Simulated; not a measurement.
# O4Os2, a composed functional: a self-consistent calculation at fixed positions

Program: an electronic-structure code (development build), plane waves with its own PAW datasets. The cell is strained, with displaced atoms. It was generated, and needn't be a real material.

## Input

Lengths are in Å, energies in eV and positions fractional. Keys for the starting density, mixing and convergence are left out.

```yaml
crystal:
  lattice:
    - [4.327293, -0.021207, -0.035762]
    - [-0.021207, 4.626415, -0.000799]
    - [-0.025292, -0.000565, 3.26703]
  atoms:
    - { symbol: O, position: [0.321147, 0.30376, 0.024531] }
    - { symbol: O, position: [0.184185, 0.799234, 0.420138] }
    - { symbol: O, position: [0.698937, 0.656758, 0.935757] }
    - { symbol: O, position: [0.790145, 0.15414, 0.492152] }
    - { symbol: Os, position: [0.019794, 0.999223, 0.96425], spin: 2.0 }
    - { symbol: Os, position: [0.479346, 0.520106, 0.534581], spin: 2.0 }
kpoints:
  mp_grid: { grid: [3, 2, 3], shift: [0, 0, 0] }
magnetization:
  spin_polarized: true
scf:
  occupations: { method: fermi_dirac }
hamiltonian:
  pseudopotentials: { kind: paw }
  xc:
    exchange: pbe
    correlation: pbe
    exx: { coeff: 0.142, omega: 0.234 }
basis:
  ecutwfc: 420
```

## Result

The hybrid ran on the mesh above. Its free energy and density were then corrected to a 4×4×6 mesh, by adding the change that a PBE run showed between the two meshes.

- Free energy: -25032.8707 eV per cell, -4172.1451 eV per atom (its zero depends on the PAW datasets)
- Valence electrons: 56
- k-points at the start of the run: 10
- Spin: collinear, with every site's spin moment under 0.01 μB

Electrons near each atom are the smooth valence density's integral over a sphere (radii in Å: O 0.95, Os 1.40). The spheres may overlap, only waves up to 11 Å⁻¹ are summed, and the values aren't ionic charges.

| Atom | Electrons |
|---|---|
| O 1 | 5.81 |
| O 2 | 5.87 |
| O 3 | 5.89 |
| O 4 | 5.70 |
| Os 5 | 15.36 |
| Os 6 | 15.73 |

Long-wave Fourier components of the smooth valence density, as its integral over the cell times exp(-iG·r), in electrons:

| h k l | d, Å | Re | Im |
|---|---|---|---|
| 0 1 0 | 4.626 | 0.06 | 1.63 |
| 1 0 0 | 4.327 | -0.46 | -2.43 |
| 0 0 1 | 3.267 | 0.15 | 2.89 |
| 1 -1 0 | 3.175 | 20.9 | -0.04 |
| 1 1 0 | 3.145 | 21.3 | 0.59 |
| 0 1 -1 | 2.669 | 9.04 | -0.33 |
| 0 1 1 | 2.668 | 8.10 | -2.97 |
| 1 0 -1 | 2.627 | 12.8 | 0.28 |
| 1 0 1 | 2.587 | 6.42 | -1.69 |
| 0 2 0 | 2.313 | 4.54 | -3.89 |
| 1 -1 -1 | 2.290 | 12.1 | -9.28 |
| 1 1 -1 | 2.279 | -12.5 | -2.86 |
| 1 -1 1 | 2.264 | 10.3 | 0.68 |
| 1 1 1 | 2.252 | -8.78 | -1.90 |

This state isn't known to be the ground state.
